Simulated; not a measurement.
# YHg3, r2SCAN0: a self-consistent calculation at fixed positions

Program: an electronic-structure code (development build), plane waves with its own PAW datasets. The cell is a known structure type with other elements put in, at an estimated volume. It was generated, and needn't be a real material.

## Input

Lengths are in Å, energies in eV and positions fractional. Keys for the starting density, mixing and convergence are left out.

```yaml
crystal:
  lattice:
    - [4.622154, 0.0, 0.0]
    - [0.0, 4.622154, 0.0]
    - [0.0, 0.0, 4.622154]
  atoms:
    - { symbol: "Y", position: [0.0, 0.0, 0.0] }
    - { symbol: Hg, position: [0.0, 0.5, 0.5] }
    - { symbol: Hg, position: [0.5, 0.0, 0.5] }
    - { symbol: Hg, position: [0.5, 0.5, 0.0] }
kpoints:
  mp_grid: { grid: [2, 2, 2], shift: [0, 0, 0] }
magnetization:
  spin_polarized: false
scf:
  occupations: { method: gaussian, width: 0.0102 }
hamiltonian:
  pseudopotentials: { kind: paw }
  xc: r2scan0
basis:
  ecutwfc: 500
```

## Result

The hybrid ran on the mesh above. Its free energy and density were then corrected to a 4×4×4 mesh, by adding the change that an r2SCAN run showed between the two meshes.

- Free energy: -45335.7831 eV per cell, -11333.9458 eV per atom (its zero depends on the PAW datasets)
- Valence electrons: 71
- k-points at the start of the run: 4
- Spin: not polarised

Electrons near each atom are the smooth valence density's integral over a sphere (radii in Å: Y 1.40, Hg 1.40). The spheres may overlap, only waves up to 11 Å⁻¹ are summed, and the values aren't ionic charges.

| Atom | Electrons |
|---|---|
| Y 1 | 8.67 |
| Hg 2 | 18.62 |
| Hg 3 | 18.62 |
| Hg 4 | 18.62 |

Long-wave Fourier components of the smooth valence density, as the integral over the cell of the density times exp(-iG·r), in electrons:

| h k l | d, Å | Re | Im |
|---|---|---|---|
| 0 0 1 | 4.622 | -8.66 | 0.00 |
| 0 1 0 | 4.622 | -8.66 | 0.00 |
| 1 0 0 | 4.622 | -8.66 | 0.00 |
| 0 1 1 | 3.268 | -7.82 | 0.00 |
| 0 1 -1 | 3.268 | -7.82 | 0.00 |
| 1 0 1 | 3.268 | -7.82 | 0.00 |
| 1 0 -1 | 3.268 | -7.82 | 0.00 |
| 1 1 0 | 3.268 | -7.82 | 0.00 |
| 1 -1 0 | 3.268 | -7.82 | 0.00 |
| 1 1 1 | 2.669 | 38.1 | 0.00 |
| 1 1 -1 | 2.669 | 38.1 | 0.00 |
| 1 -1 1 | 2.669 | 38.1 | 0.00 |
| 1 -1 -1 | 2.669 | 38.1 | 0.00 |
| 0 0 2 | 2.311 | 32.3 | 0.00 |

This state isn't known to be the ground state.
